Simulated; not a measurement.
# SnHgK2Se4, PBEsol: a self-consistent calculation at fixed positions

Program: an electronic-structure code (development build), plane waves with its own PAW datasets. The cell matches entry 1535475 of the Crystallography Open Database, at 0.973 times its volume per atom.

## Input

Lengths are in Å, energies in eV and positions fractional. Keys for the starting density, mixing and convergence are left out.

```yaml
crystal:
  lattice:
    - [-3.99692, 3.99692, 3.442867]
    - [3.99692, -3.99692, 3.442867]
    - [3.99692, 3.99692, -3.442867]
  atoms:
    - { symbol: Sn, position: [0.5, 0.5, 0.0] }
    - { symbol: Hg, position: [0.0, 0.0, 0.0] }
    - { symbol: K, position: [0.5, 0.0, 0.5] }
    - { symbol: K, position: [0.0, 0.5, 0.5] }
    - { symbol: Se, position: [0.5641, 0.5641, 0.6556] }
    - { symbol: Se, position: [0.4359, 0.0915, 0.0] }
    - { symbol: Se, position: [0.9085, 0.9085, 0.3444] }
    - { symbol: Se, position: [0.0915, 0.4359, 0.0] }
kpoints:
  mp_grid: { grid: [4, 4, 3], shift: [0.5, 0.5, 0.0] }
magnetization:
  spin_polarized: false
scf:
  occupations: { method: fermi_dirac, width: 0.0158 }
  lower_state_search: "off"
hamiltonian:
  pseudopotentials: { kind: paw }
  xc: pbesol
basis:
  ecutwfc: 420
```

## Result

- Free energy: -44352.3785 eV per cell, -5544.0473 eV per atom (its zero depends on the PAW datasets)
- Energy extrapolated to zero smearing: -44352.3785 eV per cell
- Valence electrons: 116
- k-points at the start of the run: 16
- Spin: not polarised

Electrons near each atom are the smooth valence density's integral over a sphere (radii in Å: Sn 1.40, Hg 1.40, K 1.40, Se 1.40). The spheres may overlap, only waves up to 11 Å⁻¹ are summed, and the values aren't ionic charges.

| Atom | Electrons |
|---|---|
| Sn 1 | 12.35 |
| Hg 2 | 18.61 |
| K 3 | 7.82 |
| K 4 | 7.82 |
| Se 5 | 15.02 |
| Se 6 | 15.02 |
| Se 7 | 15.02 |
| Se 8 | 15.02 |

Long-wave Fourier components of the smooth valence density, as its integral over the cell times exp(-iG·r), in electrons:

| h k l | d, Å | Re | Im |
|---|---|---|---|
| 0 0 1 | 5.652 | 26.7 | 0.00 |
| 1 -1 0 | 5.652 | 26.7 | 0.00 |
| 0 1 0 | 5.217 | 3.37 | 0.00 |
| 0 1 -1 | 5.217 | 3.37 | 0.00 |
| 1 0 0 | 5.217 | 3.37 | 0.00 |
| 1 0 -1 | 5.217 | 3.37 | 0.00 |
| 1 -1 1 | 3.997 | 9.00 | 0.00 |
| 1 -1 -1 | 3.997 | 9.00 | 0.00 |
| 1 1 -1 | 3.443 | -12.8 | 0.00 |
| 0 1 1 | 3.173 | 5.61 | -32.9 |
| 0 1 -2 | 3.173 | 5.61 | -32.9 |
| 1 0 1 | 3.173 | 5.61 | -32.9 |
| 1 0 -2 | 3.173 | 5.61 | -32.9 |
| 1 -2 0 | 3.173 | 5.61 | -32.9 |

This state isn't known to be the ground state.
